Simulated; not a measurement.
# Ru2PrGe2, PBE: a self-consistent calculation at fixed positions

Program: an electronic-structure code (development build), plane waves with its own PAW datasets. The cell is disordered. It was generated, and needn't be a real material.

## Input

Lengths are in Å, energies in eV and positions fractional. Keys for the starting density, mixing and convergence are left out.

```yaml
crystal:
  lattice:
    - [4.203251, 0.217775, -0.667704]
    - [0.595203, 5.152171, -0.298473]
    - [1.0949, 0.029731, 4.3321]
  atoms:
    - { symbol: Ru, position: [0.097307, 0.841802, 0.760178] }
    - { symbol: Ru, position: [0.063906, 0.197626, 0.209365] }
    - { symbol: Pr, position: [0.662168, 0.426892, 0.746995] }
    - { symbol: Ge, position: [0.601291, 0.936183, 0.510511] }
    - { symbol: Ge, position: [0.56335, 0.92596, 0.020516] }
kpoints:
  mp_grid: { grid: [4, 4, 4], shift: [0.5, 0.5, 0.0] }
magnetization:
  spin_polarized: false
scf:
  occupations: { method: fermi_dirac }
  lower_state_search: "off"
hamiltonian:
  pseudopotentials: { kind: paw }
  xc: pbe
basis:
  ecutwfc: 420
```

## Result

- Free energy: -27278.7482 eV per cell, -5455.7496 eV per atom (its zero depends on the PAW datasets)
- Energy extrapolated to zero smearing: -27278.5580 eV per cell
- Valence electrons: 73
- k-points at the start of the run: 32
- Spin: not polarised

Electrons near each atom are the smooth valence density's integral over a sphere (radii in Å: Ru 1.40, Pr 1.40, Ge 1.40). The spheres may overlap, only waves up to 11 Å⁻¹ are summed, and the values aren't ionic charges.

| Atom | Electrons |
|---|---|
| Ru 1 | 15.37 |
| Ru 2 | 15.03 |
| Pr 3 | 10.60 |
| Ge 4 | 13.63 |
| Ge 5 | 13.76 |

Long-wave Fourier components of the smooth valence density, as its integral over the cell times exp(-iG·r), in electrons:

| h k l | d, Å | Re | Im |
|---|---|---|---|
| 0 1 0 | 5.113 | 25.0 | 4.55 |
| 0 0 1 | 4.447 | 3.79 | 8.21 |
| 1 0 0 | 4.178 | -2.50 | 6.23 |
| 1 1 0 | 3.555 | -5.45 | -8.83 |
| 0 1 -1 | 3.419 | 16.6 | 2.62 |
| 0 1 1 | 3.295 | -14.2 | -5.13 |
| 1 0 1 | 3.201 | -1.28 | -6.90 |
| 1 -1 0 | 2.989 | -4.57 | 7.68 |
| 1 0 -1 | 2.910 | 4.38 | -0.49 |
| 1 1 1 | 2.855 | -9.66 | 9.26 |
| 1 1 -1 | 2.705 | 9.39 | -17.9 |
| 1 -1 1 | 2.591 | 19.1 | -4.60 |
| 0 2 0 | 2.557 | 4.00 | 19.0 |
| 1 -1 -1 | 2.384 | -16.7 | 4.40 |

This state isn't known to be the ground state.
